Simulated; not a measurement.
# Si4Ag4Sr2, r2SCAN: a self-consistent calculation at fixed positions

Program: an electronic-structure code (development build), plane waves with its own PAW datasets. The cell is disordered. It was generated, and needn't be a real material.

## Input

Lengths are in Å, energies in eV and positions fractional. Keys for the starting density, mixing and convergence are left out.

```yaml
crystal:
  lattice:
    - [6.30474, 0.706792, 0.53823]
    - [1.598323, 5.564424, 0.559704]
    - [-0.270756, -0.010242, 6.748259]
  atoms:
    - { symbol: Si, position: [0.067042, 0.340413, 0.474045] }
    - { symbol: Si, position: [0.935834, 0.153828, 0.753127] }
    - { symbol: Si, position: [0.394924, 0.023621, 0.340929] }
    - { symbol: Si, position: [0.081565, 0.971187, 0.081452] }
    - { symbol: Ag, position: [0.83451, 0.782919, 0.310919] }
    - { symbol: Ag, position: [0.630127, 0.062733, 0.975103] }
    - { symbol: Ag, position: [0.163041, 0.363724, 0.937009] }
    - { symbol: Ag, position: [0.119163, 0.722495, 0.617583] }
    - { symbol: Sr, position: [0.557853, 0.609403, 0.846771] }
    - { symbol: Sr, position: [0.553993, 0.438386, 0.357124] }
kpoints:
  mp_grid: { grid: [3, 4, 3], shift: [0.5, 0.0, 0.0] }
magnetization:
  spin_polarized: false
scf:
  occupations: { method: fermi_dirac }
  lower_state_search: "off"
hamiltonian:
  pseudopotentials: { kind: paw }
  xc: r2scan
basis:
  ecutwfc: 500
```

## Result

- Free energy: -40080.4010 eV per cell, -4008.0401 eV per atom (its zero depends on the PAW datasets)
- Energy extrapolated to zero smearing: -40080.3399 eV per cell
- Valence electrons: 112
- k-points at the start of the run: 19
- Spin: not polarised

Electrons near each atom are the smooth valence density's integral over a sphere (radii in Å: Si 1.40, Ag 1.40, Sr 1.40). The spheres may overlap, only waves up to 11 Å⁻¹ are summed, and the values aren't ionic charges.

| Atom | Electrons |
|---|---|
| Si 1 | 3.31 |
| Si 2 | 3.47 |
| Si 3 | 3.19 |
| Si 4 | 3.11 |
| Ag 5 | 18.18 |
| Ag 6 | 18.14 |
| Ag 7 | 18.05 |
| Ag 8 | 18.16 |
| Sr 9 | 8.08 |
| Sr 10 | 8.08 |

Long-wave Fourier components of the smooth valence density, as its integral over the cell times exp(-iG·r), in electrons:

| h k l | d, Å | Re | Im |
|---|---|---|---|
| 0 0 1 | 6.729 | 11.4 | 3.76 |
| 1 0 0 | 5.872 | 9.23 | 2.95 |
| 0 1 0 | 5.351 | -2.14 | 11.1 |
| 1 1 0 | 5.034 | -14.0 | 31.9 |
| 1 0 1 | 4.454 | 6.68 | 6.36 |
| 1 0 -1 | 4.395 | -33.3 | -1.51 |
| 0 1 1 | 4.343 | 13.7 | -34.7 |
| 1 1 1 | 4.194 | -16.6 | 10.8 |
| 0 1 -1 | 4.048 | 2.59 | -19.8 |
| 1 1 -1 | 3.886 | -20.3 | -8.35 |
| 0 0 2 | 3.365 | 11.0 | 20.5 |
| 1 -1 0 | 3.363 | 2.55 | 5.09 |
| 2 1 0 | 3.131 | -14.4 | 5.53 |
| 1 -1 -1 | 3.055 | 6.36 | 42.3 |

This state isn't known to be the ground state.
